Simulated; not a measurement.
# Cu8Nd4, PBEsol: a self-consistent calculation at fixed positions

Program: an electronic-structure code (development build), plane waves with its own PAW datasets. The cell is disordered. It was generated, and needn't be a real material.

## Input

Lengths are in Å, energies in eV and positions fractional. Keys for the starting density, mixing and convergence are left out.

```yaml
crystal:
  lattice:
    - [6.583549, -0.046934, -0.618499]
    - [0.099262, 4.864522, -0.115426]
    - [-0.108064, -1.003249, 7.734469]
  atoms:
    - { symbol: Cu, position: [0.242574, 0.094501, 0.171035] }
    - { symbol: Cu, position: [0.570914, 0.22825, 0.434468] }
    - { symbol: Cu, position: [0.366427, 0.192961, 0.699935] }
    - { symbol: Cu, position: [0.834938, 0.098374, 0.1] }
    - { symbol: Cu, position: [0.085163, 0.847218, 0.695747] }
    - { symbol: Cu, position: [0.533799, 0.39247, 0.149671] }
    - { symbol: Cu, position: [0.91104, 0.751556, 0.297525] }
    - { symbol: Cu, position: [0.740918, 0.048158, 0.690929] }
    - { symbol: Nd, position: [0.506132, 0.765023, 0.897838] }
    - { symbol: Nd, position: [0.079258, 0.46702, 0.941333] }
    - { symbol: Nd, position: [0.002136, 0.294716, 0.48657] }
    - { symbol: Nd, position: [0.344548, 0.730387, 0.422152] }
kpoints:
  mp_grid: { grid: [3, 4, 3], shift: [0.5, 0.5, 0.5] }
magnetization:
  spin_polarized: false
scf:
  occupations: { method: fermi_dirac, width: 0.0651 }
  lower_state_search: "off"
hamiltonian:
  pseudopotentials: { kind: paw }
  xc: pbesol
basis:
  ecutwfc: 420
```

## Result

- Free energy: -81644.1670 eV per cell, -6803.6806 eV per atom (its zero depends on the PAW datasets)
- Energy extrapolated to zero smearing: -81643.5195 eV per cell
- Valence electrons: 208
- k-points at the start of the run: 18
- Spin: not polarised

Electrons near each atom are the smooth valence density's integral over a sphere (radii in Å: Cu 1.40, Nd 1.40). The spheres may overlap, only waves up to 11 Å⁻¹ are summed, and the values aren't ionic charges.

| Atom | Electrons |
|---|---|
| Cu 1 | 18.45 |
| Cu 2 | 18.54 |
| Cu 3 | 18.62 |
| Cu 4 | 18.44 |
| Cu 5 | 18.57 |
| Cu 6 | 18.51 |
| Cu 7 | 18.39 |
| Cu 8 | 18.47 |
| Nd 9 | 11.52 |
| Nd 10 | 11.52 |
| Nd 11 | 11.59 |
| Nd 12 | 11.56 |

Long-wave Fourier components of the smooth valence density, as its integral over the cell times exp(-iG·r), in electrons:

| h k l | d, Å | Re | Im |
|---|---|---|---|
| 0 0 1 | 7.667 | -8.01 | -9.70 |
| 1 0 0 | 6.576 | -2.36 | -1.07 |
| 1 0 -1 | 5.271 | -8.90 | -0.46 |
| 0 1 0 | 4.810 | 36.2 | -28.6 |
| 1 0 1 | 4.752 | 11.6 | 1.48 |
| 0 1 -1 | 4.385 | 0.37 | -16.3 |
| 1 -1 0 | 3.884 | 5.48 | -23.5 |
| 1 1 0 | 3.881 | 16.7 | 39.1 |
| 0 0 2 | 3.833 | -26.5 | -31.2 |
| 0 1 1 | 3.822 | -13.9 | 16.0 |
| 1 1 -1 | 3.752 | 8.05 | -7.25 |
| 1 -1 1 | 3.552 | -3.38 | 1.86 |
| 1 0 -2 | 3.473 | -6.56 | 10.5 |
| 1 -1 -1 | 3.383 | 33.2 | 34.5 |

This state isn't known to be the ground state.
